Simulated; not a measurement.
# P2CoNiY, r2SCAN: a self-consistent calculation at fixed positions

Program: an electronic-structure code (development build), plane waves with its own PAW datasets. The cell is a crystal's, with a point defect. It was generated, and needn't be a real material.

## Input

Lengths are in Å, energies in eV and positions fractional. Keys for the starting density, mixing and convergence are left out.

```yaml
crystal:
  lattice:
    - [0.008447, 3.867229, -0.006153]
    - [3.850595, 0.008447, 0.010081]
    - [1.917331, 1.945278, -4.659375]
  atoms:
    - { symbol: P, position: [0.417935, 0.420509, 0.198037] }
    - { symbol: P, position: [0.613159, 0.628768, 0.727912] }
    - { symbol: Co, position: [0.753544, 0.235684, 0.488138] }
    - { symbol: Ni, position: [0.243113, 0.66615, 0.530893] }
    - { symbol: "Y", position: [0.946851, 0.041108, 0.995979] }
kpoints:
  mp_grid: { grid: [5, 5, 4], shift: [0.0, 0.5, 0.5] }
magnetization:
  spin_polarized: false
scf:
  occupations: { method: fermi_dirac }
  lower_state_search: "off"
hamiltonian:
  pseudopotentials: { kind: paw }
  xc: r2scan
basis:
  ecutwfc: 500
```

## Result

- Free energy: -16359.0266 eV per cell, -3271.8053 eV per atom (its zero depends on the PAW datasets)
- Energy extrapolated to zero smearing: -16358.9728 eV per cell
- Valence electrons: 56
- k-points at the start of the run: 50
- Spin: not polarised

Electrons near each atom are the smooth valence density's integral over a sphere (radii in Å: P 1.39, Co 1.39, Ni 1.38, Y 1.40). The spheres may overlap, only waves up to 11 Å⁻¹ are summed, and the values aren't ionic charges.

| Atom | Electrons |
|---|---|
| P 1 | 5.13 |
| P 2 | 5.51 |
| Co 3 | 17.26 |
| Ni 4 | 18.38 |
| Y 5 | 9.08 |

Long-wave Fourier components of the smooth valence density, as its integral over the cell times exp(-iG·r), in electrons:

| h k l | d, Å | Re | Im |
|---|---|---|---|
| 0 0 1 | 4.661 | -22.1 | 2.32 |
| 1 0 1 | 3.576 | 5.73 | 2.70 |
| 1 0 0 | 3.568 | 2.92 | 1.51 |
| 0 1 0 | 3.566 | -3.90 | -2.03 |
| 0 1 1 | 3.552 | 5.38 | -2.09 |
| 1 1 1 | 2.735 | -16.6 | -6.12 |
| 1 -1 0 | 2.723 | -16.8 | 10.2 |
| 1 0 2 | 2.426 | -0.62 | 1.66 |
| 0 1 -1 | 2.425 | 12.5 | 0.56 |
| 1 0 -1 | 2.419 | 0.69 | 1.56 |
| 0 1 2 | 2.412 | 5.99 | 0.79 |
| 1 1 0 | 2.360 | 25.2 | 7.34 |
| 1 1 2 | 2.357 | 25.9 | 4.91 |
| 1 -1 1 | 2.357 | 23.3 | -5.73 |

This state isn't known to be the ground state.
